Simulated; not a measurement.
# ZrSrO3, PBE: a self-consistent calculation at fixed positions

Program: an electronic-structure code (development build), plane waves with its own PAW datasets. The cell is strained, with displaced atoms. It was generated, and needn't be a real material.

## Input

Lengths are in Å, energies in eV and positions fractional. Keys for the starting density, mixing and convergence are left out.

```yaml
crystal:
  lattice:
    - [4.186092, 0.00692, 0.003505]
    - [0.00692, 4.176877, -0.001784]
    - [0.003505, -0.001784, 4.177552]
  atoms:
    - { symbol: Zr, position: [0.003124, 0.008425, 0.999198] }
    - { symbol: Sr, position: [0.507056, 0.503084, 0.507633] }
    - { symbol: O, position: [0.516121, 0.987348, 0.983106] }
    - { symbol: O, position: [0.986652, 0.506513, 0.978765] }
    - { symbol: O, position: [0.003762, 0.990743, 0.489194] }
kpoints:
  mp_grid: { grid: [4, 4, 4], shift: [0.0, 0.5, 0.5] }
magnetization:
  spin_polarized: false
scf:
  occupations: { method: fermi_dirac, width: 0.0217 }
  lower_state_search: "off"
hamiltonian:
  pseudopotentials: { kind: paw }
  xc: pbe
basis:
  ecutwfc: 420
```

## Result

- Free energy: -9439.1108 eV per cell, -1887.8222 eV per atom (its zero depends on the PAW datasets)
- Energy extrapolated to zero smearing: -9439.1108 eV per cell
- Valence electrons: 40
- k-points at the start of the run: 32
- Spin: not polarised

Electrons near each atom are the smooth valence density's integral over a sphere (radii in Å: Zr 1.40, Sr 1.40, O 0.95). The spheres may overlap, only waves up to 11 Å⁻¹ are summed, and the values aren't ionic charges.

| Atom | Electrons |
|---|---|
| Zr 1 | 10.49 |
| Sr 2 | 7.95 |
| O 3 | 5.72 |
| O 4 | 5.72 |
| O 5 | 5.72 |

Long-wave Fourier components of the smooth valence density, as the integral over the cell of the density times exp(-iG·r), in electrons:

| h k l | d, Å | Re | Im |
|---|---|---|---|
| 1 0 0 | 4.186 | 6.92 | 1.00 |
| 0 0 1 | 4.178 | 6.84 | 1.26 |
| 0 1 0 | 4.177 | 6.86 | 0.66 |
| 1 1 0 | 2.962 | 5.78 | -0.66 |
| 1 0 1 | 2.959 | 5.67 | 0.24 |
| 0 1 -1 | 2.955 | 5.83 | 0.51 |
| 1 0 -1 | 2.954 | 5.89 | 1.01 |
| 0 1 1 | 2.953 | 5.74 | -0.75 |
| 1 -1 0 | 2.952 | 5.86 | -0.03 |
| 1 1 1 | 2.417 | -10.3 | -1.31 |
| 1 1 -1 | 2.415 | -10.4 | 0.68 |
| 1 -1 1 | 2.413 | -10.3 | -0.22 |
| 1 -1 -1 | 2.409 | -10.2 | 1.74 |
| 2 0 0 | 2.093 | 15.7 | -0.64 |

This state isn't known to be the ground state.
